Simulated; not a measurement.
# Si2Te4, r2SCAN: a self-consistent calculation at fixed positions

Program: an electronic-structure code (development build), plane waves with its own PAW datasets. The cell is a slab in vacuum. It was generated, and needn't be a real material.

## Input

Lengths are in Å, energies in eV and positions fractional. Keys for the starting density, mixing and convergence are left out.

```yaml
crystal:
  lattice:
    - [4.404807, 0.0, 0.0]
    - [-2.169341, 3.817871, 0.0]
    - [0.0, 0.0, 27.78007197]
  atoms:
    - { symbol: Si, position: [0.990292, 0.974273, 0.37911928] }
    - { symbol: Si, position: [0.966982, 0.979343, 0.6294556] }
    - { symbol: Te, position: [0.311648, 0.646593, 0.44727994] }
    - { symbol: Te, position: [0.319451, 0.663781, 0.69402527] }
    - { symbol: Te, position: [0.673405, 0.339645, 0.30597473] }
    - { symbol: Te, position: [0.657619, 0.33009, 0.56363346] }
kpoints:
  mp_grid: { grid: [5, 5, 1], shift: [0.0, 0.0, 0.0] }
magnetization:
  spin_polarized: false
scf:
  occupations: { method: cold, width: 0.0166 }
  lower_state_search: "off"
hamiltonian:
  pseudopotentials: { kind: paw }
  xc: r2scan
efield:
  axis: 3
  dipole_correction: true
  amplitude: -0.005
basis:
  ecutwfc: 500
```

## Result

- Free energy: -29252.9657 eV per cell, -4875.4943 eV per atom (its zero depends on the PAW datasets)
- Energy extrapolated to zero smearing: -29252.9654 eV per cell
- Valence electrons: 72
- k-points at the start of the run: 13
- Spin: not polarised

Electrons near each atom are the smooth valence density's integral over a sphere (radii in Å: Si 1.40, Te 1.40). The spheres may overlap, only waves up to 11 Å⁻¹ are summed, and the values aren't ionic charges.

| Atom | Electrons |
|---|---|
| Si 1 | 2.53 |
| Si 2 | 2.59 |
| Te 3 | 13.85 |
| Te 4 | 13.89 |
| Te 5 | 13.84 |
| Te 6 | 13.88 |

Long-wave Fourier components of the smooth valence density, as its integral over the cell times exp(-iG·r), in electrons:

| h k l | d, Å | Re | Im |
|---|---|---|---|
| 0 0 1 | 27.780 | -46.1 | 1.17 |
| 0 0 2 | 13.890 | -0.64 | -1.58 |
| 0 0 3 | 9.260 | 17.3 | 1.02 |
| 0 0 4 | 6.945 | 1.61 | 0.22 |
| 0 0 5 | 5.556 | -15.8 | -1.64 |
| 0 0 6 | 4.630 | -1.37 | 2.96 |
| 0 0 7 | 3.969 | 30.4 | -4.09 |
| 1 0 0 | 3.830 | -17.0 | -0.80 |
| 0 1 0 | 3.818 | -20.7 | -0.29 |
| 1 -1 0 | 3.801 | -19.5 | -0.68 |
| 1 0 1 | 3.794 | 22.3 | 0.39 |
| 1 0 -1 | 3.794 | -0.85 | 1.49 |
| 0 1 1 | 3.782 | 2.01 | 0.62 |
| 0 1 -1 | 3.782 | 24.1 | -0.13 |

This state isn't known to be the ground state.
